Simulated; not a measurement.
# Ho2PtSi4Al6, a composed functional: a self-consistent calculation at fixed positions

Program: an electronic-structure code (development build), plane waves with its own PAW datasets. The cell is a known structure type with other elements put in, then strained and with its atoms displaced. It was generated, and needn't be a real material.

## Input

Lengths are in Å, energies in eV and positions fractional. Keys for the starting density, mixing and convergence are left out.

```yaml
crystal:
  lattice:
    - [4.192375, -0.003893, -0.00028]
    - [-2.099559, 3.630519, -0.005773]
    - [-2.098455, 1.183556, 17.146755]
  atoms:
    - { symbol: Ho, position: [0.474275, 0.572916, 0.301297] }
    - { symbol: Ho, position: [0.595076, 0.454682, 0.705407] }
    - { symbol: Pt, position: [0.978291, 0.98746, 0.005507] }
    - { symbol: Si, position: [0.082118, 0.808561, 0.402063] }
    - { symbol: Si, position: [0.883848, 0.120557, 0.599977] }
    - { symbol: Si, position: [0.70394, 0.264001, 0.194273] }
    - { symbol: Si, position: [0.220672, 0.736938, 0.78281] }
    - { symbol: Al, position: [0.818276, 0.154451, 0.438032] }
    - { symbol: Al, position: [0.204226, 0.847657, 0.549801] }
    - { symbol: Al, position: [0.717368, 0.339842, 0.04786] }
    - { symbol: Al, position: [0.313959, 0.693076, 0.956933] }
    - { symbol: Al, position: [0.02019, 0.959557, 0.15319] }
    - { symbol: Al, position: [0.944524, 0.020424, 0.855145] }
kpoints:
  mp_grid: { grid: [5, 5, 1], shift: [0.5, 0.5, 0.5] }
magnetization:
  spin_polarized: false
scf:
  occupations: { method: fermi_dirac }
  lower_state_search: "off"
hamiltonian:
  pseudopotentials: { kind: paw }
  xc: { exchange: { pbe: 0.52, slater: 0.48 }, correlation: lyp }
basis:
  ecutwfc: 420
```

## Result

- Free energy: -40254.3995 eV per cell, -3096.4923 eV per atom (its zero depends on the PAW datasets)
- Energy extrapolated to zero smearing: -40253.6891 eV per cell
- Valence electrons: 94
- k-points at the start of the run: 13
- Spin: not polarised

Electrons near each atom are the smooth valence density's integral over a sphere (radii in Å: Ho 1.40, Pt 1.40, Si 1.40, Al 1.40). The spheres may overlap, only waves up to 11 Å⁻¹ are summed, and the values aren't ionic charges.

| Atom | Electrons |
|---|---|
| Ho 1 | 19.00 |
| Ho 2 | 19.07 |
| Pt 3 | 17.37 |
| Si 4 | 3.56 |
| Si 5 | 3.37 |
| Si 6 | 3.49 |
| Si 7 | 3.41 |
| Al 8 | 2.16 |
| Al 9 | 2.11 |
| Al 10 | 2.43 |
| Al 11 | 2.24 |
| Al 12 | 2.23 |
| Al 13 | 2.03 |

Long-wave Fourier components of the smooth valence density, as its integral over the cell times exp(-iG·r), in electrons:

| h k l | d, Å | Re | Im |
|---|---|---|---|
| 0 0 1 | 17.148 | 4.81 | -0.53 |
| 0 0 2 | 8.574 | -12.7 | -0.46 |
| 0 0 3 | 5.716 | 38.5 | -4.45 |
| 0 0 4 | 4.287 | 23.3 | -2.08 |
| 1 -1 -1 | 3.624 | -10.9 | 3.81 |
| 0 1 0 | 3.620 | -11.9 | 4.13 |
| 1 0 0 | 3.618 | -10.4 | 8.45 |
| 1 -1 0 | 3.598 | 30.4 | -2.92 |
| 1 0 -1 | 3.593 | 25.8 | -1.84 |
| 0 1 1 | 3.591 | 26.7 | -1.61 |
| 0 1 -1 | 3.495 | 10.3 | 0.70 |
| 1 -1 -2 | 3.495 | 5.64 | 2.76 |
| 1 0 1 | 3.490 | 10.3 | 2.54 |
| 0 0 5 | 3.430 | -10.8 | 2.09 |

This state isn't known to be the ground state.
